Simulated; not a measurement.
# K2Tl2Cs2S6, r2SCAN: a self-consistent calculation at fixed positions

Program: an electronic-structure code (development build), plane waves with its own PAW datasets. The cell is a known structure type with other elements put in, then strained and with its atoms displaced. It was generated, and needn't be a real material.

## Input

Lengths are in Å, energies in eV and positions fractional. Keys for the starting density, mixing and convergence are left out.

```yaml
crystal:
  lattice:
    - [4.4762, 0.02161, 0.059838]
    - [2.200848, -7.658496, 0.038353]
    - [-0.153699, 0.012566, -11.165339]
  atoms:
    - { symbol: K, position: [0.70853, 0.52805, 0.743523] }
    - { symbol: K, position: [0.284834, 0.462336, 0.239219] }
    - { symbol: Tl, position: [0.486807, 0.090592, 0.74168] }
    - { symbol: Tl, position: [0.557349, 0.897593, 0.245298] }
    - { symbol: Cs, position: [0.983699, 0.992544, 0.006744] }
    - { symbol: Cs, position: [0.004017, 0.995024, 0.497813] }
    - { symbol: S, position: [0.024011, 0.885248, 0.746818] }
    - { symbol: S, position: [0.946724, 0.118066, 0.240147] }
    - { symbol: S, position: [0.39119, 0.254428, 0.965905] }
    - { symbol: S, position: [0.616022, 0.737569, 0.452673] }
    - { symbol: S, position: [0.61652, 0.75323, 0.019977] }
    - { symbol: S, position: [0.3836, 0.273754, 0.546572] }
kpoints:
  mp_grid: { grid: [4, 3, 2], shift: [0.0, 0.5, 0.5] }
magnetization:
  spin_polarized: false
scf:
  occupations: { method: fermi_dirac }
  lower_state_search: "off"
hamiltonian:
  pseudopotentials: { kind: paw }
  xc: r2scan
basis:
  ecutwfc: 500
```

## Result

- Free energy: -42811.9902 eV per cell, -3567.6659 eV per atom (its zero depends on the PAW datasets)
- Energy extrapolated to zero smearing: -42811.7962 eV per cell
- Valence electrons: 98
- k-points at the start of the run: 12
- Spin: not polarised

Electrons near each atom are the smooth valence density's integral over a sphere (radii in Å: K 1.40, Tl 1.40, Cs 1.40, S 1.32). The spheres may overlap, only waves up to 11 Å⁻¹ are summed, and the values aren't ionic charges.

| Atom | Electrons |
|---|---|
| K 1 | 7.78 |
| K 2 | 7.78 |
| Tl 3 | 11.23 |
| Tl 4 | 11.19 |
| Cs 5 | 6.84 |
| Cs 6 | 6.81 |
| S 7 | 5.25 |
| S 8 | 5.21 |
| S 9 | 5.10 |
| S 10 | 5.15 |
| S 11 | 5.14 |
| S 12 | 5.14 |

Long-wave Fourier components of the smooth valence density, as its integral over the cell times exp(-iG·r), in electrons:

| h k l | d, Å | Re | Im |
|---|---|---|---|
| 0 0 1 | 11.162 | 0.48 | 0.04 |
| 0 1 0 | 7.669 | 25.0 | 0.73 |
| 0 1 -1 | 6.328 | -6.50 | 0.32 |
| 0 1 1 | 6.314 | 8.10 | 0.08 |
| 0 0 2 | 5.581 | -14.5 | -3.54 |
| 0 1 -2 | 4.518 | 3.34 | 1.11 |
| 0 1 2 | 4.507 | -1.66 | -0.10 |
| 1 0 0 | 4.307 | -15.0 | 3.70 |
| 1 1 0 | 4.285 | -9.12 | 3.54 |
| 1 0 -1 | 4.053 | 3.89 | 1.45 |
| 1 1 -1 | 4.036 | 0.37 | 0.30 |
| 1 0 1 | 3.984 | -3.88 | -0.75 |
| 1 1 1 | 3.965 | -1.17 | 1.58 |
| 0 2 0 | 3.834 | 12.2 | 2.66 |

This state isn't known to be the ground state.
